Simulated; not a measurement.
# Li2Co2F8, PBE: a self-consistent calculation at fixed positions

Program: an electronic-structure code (development build), plane waves with its own PAW datasets. The cell is strained, with displaced atoms. It was generated, and needn't be a real material.

## Input

Lengths are in Å, energies in eV and positions fractional. Keys for the starting density, mixing and convergence are left out.

```yaml
crystal:
  lattice:
    - [5.38377, 0.000318, -0.00258]
    - [0.000272, 4.616898, -0.002831]
    - [-2.24422, -0.003208, 5.009701]
  atoms:
    - { symbol: Li, position: [0.518683, 0.501124, 0.999944] }
    - { symbol: Li, position: [0.498899, 0.014302, 0.491199] }
    - { symbol: Co, position: [0.002262, 0.992499, 0.007812] }
    - { symbol: Co, position: [0.987052, 0.483304, 0.499065] }
    - { symbol: F, position: [0.859568, 0.807163, 0.679655] }
    - { symbol: F, position: [0.143157, 0.315262, 0.833036] }
    - { symbol: F, position: [0.157801, 0.192006, 0.336947] }
    - { symbol: F, position: [0.845174, 0.717235, 0.161246] }
    - { symbol: F, position: [0.319783, 0.679987, 0.611349] }
    - { symbol: F, position: [0.661433, 0.195751, 0.880446] }
    - { symbol: F, position: [0.664748, 0.308522, 0.379898] }
    - { symbol: F, position: [0.321307, 0.822136, 0.120113] }
kpoints:
  mp_grid: { grid: [4, 4, 4], shift: [0.0, 0.5, 0.5] }
magnetization:
  spin_polarized: false
scf:
  occupations: { method: fermi_dirac }
  lower_state_search: "off"
hamiltonian:
  pseudopotentials: { kind: paw }
  xc: pbe
basis:
  ecutwfc: 420
```

## Result

- Free energy: -17131.6151 eV per cell, -1427.6346 eV per atom (its zero depends on the PAW datasets)
- Energy extrapolated to zero smearing: -17131.5279 eV per cell
- Valence electrons: 96
- k-points at the start of the run: 32
- Spin: not polarised

Electrons near each atom are the smooth valence density's integral over a sphere (radii in Å: Li 1.40, Co 1.39, F 0.96). The spheres may overlap, only waves up to 11 Å⁻¹ are summed, and the values aren't ionic charges.

| Atom | Electrons |
|---|---|
| Li 1 | 3.66 |
| Li 2 | 3.73 |
| Co 3 | 17.66 |
| Co 4 | 17.39 |
| F 5 | 6.69 |
| F 6 | 6.68 |
| F 7 | 6.69 |
| F 8 | 6.70 |
| F 9 | 6.69 |
| F 10 | 6.70 |
| F 11 | 6.74 |
| F 12 | 6.74 |

Long-wave Fourier components of the smooth valence density, as its integral over the cell times exp(-iG·r), in electrons:

| h k l | d, Å | Re | Im |
|---|---|---|---|
| 0 0 1 | 5.009 | 0.28 | -0.73 |
| 1 0 0 | 4.912 | 27.5 | 0.47 |
| 0 1 0 | 4.617 | 0.63 | -1.08 |
| 1 0 -1 | 4.563 | 0.71 | -0.36 |
| 0 1 -1 | 3.397 | 24.9 | 4.90 |
| 0 1 1 | 3.393 | 25.1 | 0.55 |
| 1 -1 0 | 3.365 | -1.13 | -1.97 |
| 1 1 0 | 3.364 | 1.91 | -0.03 |
| 1 1 -1 | 3.247 | 33.9 | 3.03 |
| 1 -1 -1 | 3.244 | 34.8 | -0.46 |
| 1 0 1 | 2.954 | -0.05 | 0.47 |
| 1 0 -2 | 2.728 | 16.7 | 2.17 |
| 2 0 -1 | 2.681 | 0.23 | -3.45 |
| 0 0 2 | 2.504 | 17.6 | -0.31 |

This state isn't known to be the ground state.
